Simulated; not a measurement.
# As4Nb5Au4, a composed functional: a self-consistent calculation at fixed positions

Program: an electronic-structure code (development build), plane waves with its own PAW datasets. The cell is a known structure type with other elements put in, at an estimated volume. It was generated, and needn't be a real material.

## Input

Lengths are in Å, energies in eV and positions fractional. Keys for the starting density, mixing and convergence are left out.

```yaml
crystal:
  lattice:
    - [0.0, 0.0, 3.849146]
    - [5.308839, -5.308839, 1.924573]
    - [5.308839, 5.308839, -1.924573]
  atoms:
    - { symbol: As, position: [0.24482, 0.82177, 0.31141] }
    - { symbol: As, position: [0.06659, 0.68859, 0.82177] }
    - { symbol: As, position: [0.75518, 0.17823, 0.68859] }
    - { symbol: As, position: [0.93341, 0.31141, 0.17823] }
    - { symbol: Nb, position: [0.38055, 0.92917, 0.69027] }
    - { symbol: Nb, position: [0.30972, 0.30973, 0.92917] }
    - { symbol: Nb, position: [0.61945, 0.07083, 0.30973] }
    - { symbol: Nb, position: [0.69028, 0.69027, 0.07083] }
    - { symbol: Au, position: [0.11028, 0.29519, 0.51575] }
    - { symbol: Au, position: [0.40547, 0.48425, 0.29519] }
    - { symbol: Au, position: [0.88972, 0.70481, 0.48425] }
    - { symbol: Au, position: [0.59453, 0.51575, 0.70481] }
    - { symbol: Nb, position: [0.0, 0.0, 0.0] }
kpoints:
  mp_grid: { grid: [5, 3, 3], shift: [0.5, 0.0, 0.0] }
magnetization:
  spin_polarized: false
scf:
  occupations: { method: gaussian, width: 0.0865 }
  lower_state_search: "off"
hamiltonian:
  pseudopotentials: { kind: paw }
  xc: { exchange: { pbe: 0.57, b88: 0.43 }, correlation: lda }
basis:
  ecutwfc: 420
```

## Result

- Free energy: -95647.8093 eV per cell, -7357.5238 eV per atom (its zero depends on the PAW datasets)
- Energy extrapolated to zero smearing: -95647.7959 eV per cell
- Valence electrons: 201
- k-points at the start of the run: 23
- Spin: not polarised

Electrons near each atom are the smooth valence density's integral over a sphere (radii in Å: As 1.40, Nb 1.40, Au 1.40). The spheres may overlap, only waves up to 11 Å⁻¹ are summed, and the values aren't ionic charges.

| Atom | Electrons |
|---|---|
| As 1 | 14.65 |
| As 2 | 14.65 |
| As 3 | 14.65 |
| As 4 | 14.65 |
| Nb 5 | 11.35 |
| Nb 6 | 11.34 |
| Nb 7 | 11.35 |
| Nb 8 | 11.34 |
| Au 9 | 18.20 |
| Au 10 | 18.20 |
| Au 11 | 18.20 |
| Au 12 | 18.20 |
| Nb 13 | 11.44 |

Long-wave Fourier components of the smooth valence density, as its integral over the cell times exp(-iG·r), in electrons:

| h k l | d, Å | Re | Im |
|---|---|---|---|
| 0 0 1 | 7.508 | -18.8 | 0.00 |
| 0 1 0 | 7.508 | -18.8 | 0.00 |
| 0 1 1 | 5.309 | 6.20 | 0.00 |
| 0 1 -1 | 5.309 | 6.20 | 0.00 |
| 0 0 2 | 3.754 | -19.9 | 0.00 |
| 0 2 0 | 3.754 | -19.9 | 0.00 |
| 1 0 0 | 3.619 | 9.83 | 0.00 |
| 1 0 -1 | 3.619 | 9.84 | 0.00 |
| 1 1 0 | 3.619 | 9.83 | 0.00 |
| 1 1 -1 | 3.619 | 9.83 | 0.00 |
| 0 1 2 | 3.358 | -10.4 | 0.00 |
| 0 1 -2 | 3.358 | 24.0 | 0.00 |
| 0 2 1 | 3.358 | 24.0 | 0.00 |
| 0 2 -1 | 3.358 | -10.4 | 0.00 |

This state isn't known to be the ground state.
